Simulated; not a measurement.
# Sr2AgHgBi2, a composed functional: a self-consistent calculation at fixed positions

Program: an electronic-structure code (development build), plane waves with its own PAW datasets. The cell is a crystal's, with a point defect. It was generated, and needn't be a real material.

## Input

Lengths are in Å, energies in eV and positions fractional. Keys for the starting density, mixing and convergence are left out.

```yaml
crystal:
  lattice:
    - [4.938693, 0.051159, 6.8e-05]
    - [-2.425041, 4.492496, 0.014703]
    - [0.000118, 0.029594, 8.547363]
  atoms:
    - { symbol: Sr, position: [0.984368, 0.988742, 0.987422] }
    - { symbol: Sr, position: [0.985088, 0.018968, 0.501798] }
    - { symbol: Ag, position: [0.31918, 0.637909, 0.256995] }
    - { symbol: Hg, position: [0.670956, 0.330393, 0.736524] }
    - { symbol: Bi, position: [0.320575, 0.669644, 0.730426] }
    - { symbol: Bi, position: [0.661358, 0.328501, 0.234545] }
kpoints:
  mp_grid: { grid: [4, 4, 2], shift: [0.0, 0.0, 0.5] }
magnetization:
  spin_polarized: false
scf:
  occupations: { method: cold, width: 0.0873 }
  lower_state_search: "off"
hamiltonian:
  pseudopotentials: { kind: paw }
  xc: { exchange: slater, correlation: none }
basis:
  ecutwfc: 420
```

## Result

- Free energy: -51029.8561 eV per cell, -8504.9760 eV per atom (its zero depends on the PAW datasets)
- Energy extrapolated to zero smearing: -51029.8565 eV per cell
- Valence electrons: 89
- k-points at the start of the run: 16
- Spin: not polarised

Electrons near each atom are the smooth valence density's integral over a sphere (radii in Å: Sr 1.40, Ag 1.40, Hg 1.40, Bi 1.40). The spheres may overlap, only waves up to 11 Å⁻¹ are summed, and the values aren't ionic charges.

| Atom | Electrons |
|---|---|
| Sr 1 | 7.95 |
| Sr 2 | 7.98 |
| Ag 3 | 17.98 |
| Hg 4 | 18.62 |
| Bi 5 | 12.92 |
| Bi 6 | 12.89 |

Long-wave Fourier components of the smooth valence density, as its integral over the cell times exp(-iG·r), in electrons:

| h k l | d, Å | Re | Im |
|---|---|---|---|
| 0 0 1 | 8.547 | -2.76 | 1.47 |
| 0 1 0 | 4.517 | -15.3 | -2.49 |
| 1 0 0 | 4.370 | -11.5 | 0.49 |
| 1 -1 0 | 4.297 | -13.8 | 1.71 |
| 0 0 2 | 4.274 | -38.7 | -5.07 |
| 0 1 1 | 4.005 | 7.84 | 2.67 |
| 0 1 -1 | 3.983 | -5.51 | -3.05 |
| 1 0 1 | 3.896 | -8.13 | 2.11 |
| 1 0 -1 | 3.886 | 9.83 | 0.76 |
| 1 -1 -1 | 3.844 | -7.83 | -0.33 |
| 1 -1 1 | 3.834 | 10.4 | -4.54 |
| 0 1 2 | 3.115 | 29.0 | 3.84 |
| 0 1 -2 | 3.094 | 33.7 | -1.49 |
| 1 0 2 | 3.060 | 30.4 | 4.63 |

This state isn't known to be the ground state.
